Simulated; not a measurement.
# Zr2B4, r2SCAN: a self-consistent calculation at fixed positions

Program: an electronic-structure code (development build), plane waves with its own PAW datasets. The cell is a known structure type with other elements put in, at an estimated volume, with no exact symmetry. It was generated, and needn't be a real material.

## Input

Lengths are in Å, energies in eV and positions fractional. Keys for the starting density, mixing and convergence are left out.

```yaml
crystal:
  lattice:
    - [1.63962906, 2.76763653, -3.68225585]
    - [-1.69512576, 2.77537187, -0.01888761]
    - [1.68091578, 2.74286088, 3.68152538]
  atoms:
    - { symbol: Zr, position: [0.017719, 0.956442, 0.02709] }
    - { symbol: Zr, position: [0.516376, 0.960664, 0.516695] }
    - { symbol: B, position: [0.424067, 0.360994, 0.898691] }
    - { symbol: B, position: [0.902161, 0.356386, 0.409859] }
    - { symbol: B, position: [0.102769, 0.62164, 0.589785] }
    - { symbol: B, position: [0.61838, 0.63181, 0.086849] }
kpoints:
  mp_grid: { grid: [4, 6, 4], shift: [0.5, 0.5, 0.5] }
magnetization:
  spin_polarized: false
scf:
  occupations: { method: cold, width: 0.0313 }
  lower_state_search: "off"
hamiltonian:
  pseudopotentials: { kind: paw }
  xc: r2scan
basis:
  ecutwfc: 500
```

## Result

- Free energy: -9021.6117 eV per cell, -1503.6020 eV per atom (its zero depends on the PAW datasets)
- Energy extrapolated to zero smearing: -9021.6119 eV per cell
- Valence electrons: 36
- k-points at the start of the run: 48
- Spin: not polarised

Electrons near each atom are the smooth valence density's integral over a sphere (radii in Å: Zr 1.40, B 1.15). The spheres may overlap, only waves up to 11 Å⁻¹ are summed, and the values aren't ionic charges.

| Atom | Electrons |
|---|---|
| Zr 1 | 10.12 |
| Zr 2 | 10.14 |
| B 3 | 3.02 |
| B 4 | 3.09 |
| B 5 | 3.03 |
| B 6 | 3.08 |

Long-wave Fourier components of the smooth valence density, as its integral over the cell times exp(-iG·r), in electrons:

| h k l | d, Å | Re | Im |
|---|---|---|---|
| 0 0 1 | 4.523 | -0.15 | -0.40 |
| 1 0 0 | 4.497 | -0.03 | 0.36 |
| 1 0 -1 | 3.682 | 7.49 | 1.19 |
| 1 1 0 | 2.984 | -0.02 | 0.05 |
| 0 1 1 | 2.959 | 0.15 | -0.21 |
| 0 1 0 | 2.884 | 7.26 | 2.76 |
| 1 0 1 | 2.853 | 8.81 | -2.60 |
| 1 1 1 | 2.765 | 8.35 | 0.19 |
| 1 1 -1 | 2.285 | 9.74 | 2.18 |
| 0 0 2 | 2.262 | 8.74 | -2.05 |
| 1 0 -2 | 2.260 | 0.01 | 0.72 |
| 1 -1 -1 | 2.256 | 9.82 | -2.09 |
| 2 0 -1 | 2.250 | 0.01 | -0.15 |
| 2 0 0 | 2.249 | 8.48 | -1.79 |

This state isn't known to be the ground state.
